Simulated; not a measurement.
# YP, r2SCAN: a self-consistent calculation at fixed positions

Program: an electronic-structure code (development build), plane waves with its own PAW datasets. The cell is a slab in vacuum. It was generated, and needn't be a real material.

## Input

Lengths are in Å, energies in eV and positions fractional. Keys for the starting density, mixing and convergence are left out.

```yaml
crystal:
  lattice:
    - [4.167409, 0.0, 0.0]
    - [2.029063, 3.60302, 0.0]
    - [0.0, 0.0, 15.417189]
  atoms:
    - { symbol: "Y", position: [0.543874, 0.597912, 0.052495] }
    - { symbol: P, position: [0.254458, 0.283867, 0.158716] }
kpoints:
  mp_grid: { grid: [5, 5, 1], shift: [0.5, 0.5, 0.0] }
magnetization:
  spin_polarized: false
scf:
  occupations: { method: methfessel_paxton, width: 0.0637 }
  lower_state_search: "off"
hamiltonian:
  pseudopotentials: { kind: paw }
  xc: r2scan
basis:
  ecutwfc: 500
```

## Result

- Free energy: -4618.3565 eV per cell, -2309.1783 eV per atom (its zero depends on the PAW datasets)
- Energy extrapolated to zero smearing: -4618.3568 eV per cell
- Valence electrons: 16
- k-points at the start of the run: 13
- Spin: not polarised

Electrons near each atom are the smooth valence density's integral over a sphere (radii in Å: Y 1.40, P 1.39). The spheres may overlap, only waves up to 11 Å⁻¹ are summed, and the values aren't ionic charges.

| Atom | Electrons |
|---|---|
| Y 1 | 8.74 |
| P 2 | 4.18 |

Long-wave Fourier components of the smooth valence density, as the integral over the cell of the density times exp(-iG·r), in electrons:

| h k l | d, Å | Re | Im |
|---|---|---|---|
| 0 0 1 | 15.417 | 12.6 | -7.63 |
| 0 0 2 | 7.709 | 5.58 | -9.94 |
| 0 0 3 | 5.139 | 0.75 | -7.50 |
| 0 0 4 | 3.854 | -0.35 | -4.64 |
| 1 0 0 | 3.631 | -6.07 | -0.86 |
| 0 1 0 | 3.603 | -5.58 | 1.10 |
| 1 1 0 | 3.584 | 1.37 | -4.17 |
| 1 0 1 | 3.534 | -7.04 | 2.15 |
| 1 0 -1 | 3.534 | -4.15 | -1.81 |
| 0 1 1 | 3.509 | -5.74 | 3.98 |
| 0 1 -1 | 3.509 | -4.20 | -0.09 |
| 1 1 1 | 3.491 | 1.13 | -3.45 |
| 1 1 -1 | 3.491 | 3.23 | -4.72 |
| 1 0 2 | 3.285 | -5.36 | 5.43 |

This state isn't known to be the ground state.
